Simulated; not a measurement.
# Sn4P4Li3Sb3, a composed functional: a self-consistent calculation at fixed positions

Program: an electronic-structure code (development build), plane waves with its own PAW datasets. The cell is a stack of two films. It was generated, and needn't be a real material.

## Input

Lengths are in Å, energies in eV and positions fractional. Keys for the starting density, mixing and convergence are left out.

```yaml
crystal:
  lattice:
    - [3.965706, 0.071283, -0.206535]
    - [-1.921908, -3.621949, 0.134344]
    - [-1.215114, -0.252033, 21.85315]
  atoms:
    - { symbol: Sn, position: [0.009294, 0.880641, 0.044558] }
    - { symbol: Sn, position: [0.305663, 0.441516, 0.179567] }
    - { symbol: Sn, position: [0.621989, 0.056587, 0.326824] }
    - { symbol: Sn, position: [0.92292, 0.647525, 0.468525] }
    - { symbol: P, position: [0.727262, 0.257286, 0.094958] }
    - { symbol: P, position: [0.023578, 0.848698, 0.241813] }
    - { symbol: P, position: [0.286629, 0.453004, 0.386029] }
    - { symbol: P, position: [0.620788, 0.031398, 0.524724] }
    - { symbol: Li, position: [0.557969, 0.519022, 0.680081] }
    - { symbol: Li, position: [0.256331, 0.858871, 0.817756] }
    - { symbol: Li, position: [0.030057, 0.251461, 0.961926] }
    - { symbol: Sb, position: [0.173127, 0.873752, 0.619529] }
    - { symbol: Sb, position: [0.897531, 0.228017, 0.746243] }
    - { symbol: Sb, position: [0.603904, 0.561944, 0.886597] }
kpoints:
  mp_grid: { grid: [5, 5, 1], shift: [0.5, 0.5, 0.5] }
magnetization:
  spin_polarized: false
scf:
  occupations: { method: fermi_dirac }
  lower_state_search: "off"
hamiltonian:
  pseudopotentials: { kind: paw }
  xc: { exchange: r2scan, correlation: pbesol }
basis:
  ecutwfc: 500
```

## Result

- Free energy: -47378.3571 eV per cell, -3384.1684 eV per atom (its zero depends on the PAW datasets)
- Energy extrapolated to zero smearing: -47378.2660 eV per cell
- Valence electrons: 130
- k-points at the start of the run: 13
- Spin: not polarised

Electrons near each atom are the smooth valence density's integral over a sphere (radii in Å: Sn 1.40, P 1.39, Li 1.40, Sb 1.40). The spheres may overlap, only waves up to 11 Å⁻¹ are summed, and the values aren't ionic charges.

| Atom | Electrons |
|---|---|
| Sn 1 | 12.35 |
| Sn 2 | 12.22 |
| Sn 3 | 12.20 |
| Sn 4 | 12.22 |
| P 5 | 4.64 |
| P 6 | 4.52 |
| P 7 | 4.57 |
| P 8 | 4.49 |
| Li 9 | 3.03 |
| Li 10 | 2.84 |
| Li 11 | 2.92 |
| Sb 12 | 12.99 |
| Sb 13 | 13.03 |
| Sb 14 | 13.04 |

Long-wave Fourier components of the smooth valence density, as its integral over the cell times exp(-iG·r), in electrons:

| h k l | d, Å | Re | Im |
|---|---|---|---|
| 0 0 1 | 21.757 | -2.13 | -0.67 |
| 0 0 2 | 10.879 | -2.73 | -2.39 |
| 0 0 3 | 7.253 | -0.53 | -4.56 |
| 0 0 4 | 5.439 | -4.10 | 0.58 |
| 0 0 5 | 4.351 | -5.74 | -5.29 |
| 0 0 6 | 3.626 | 3.01 | -5.23 |
| 0 1 0 | 3.586 | 0.99 | 6.28 |
| 0 1 1 | 3.550 | -8.06 | -6.21 |
| 0 1 -1 | 3.528 | -6.09 | -4.78 |
| 1 -1 -1 | 3.471 | 16.4 | 7.28 |
| 1 0 -1 | 3.463 | 2.64 | -6.88 |
| 1 0 0 | 3.460 | 11.8 | 4.29 |
| 1 -1 0 | 3.458 | 3.00 | -7.44 |
| 0 1 2 | 3.426 | 1.66 | 11.8 |

This state isn't known to be the ground state.
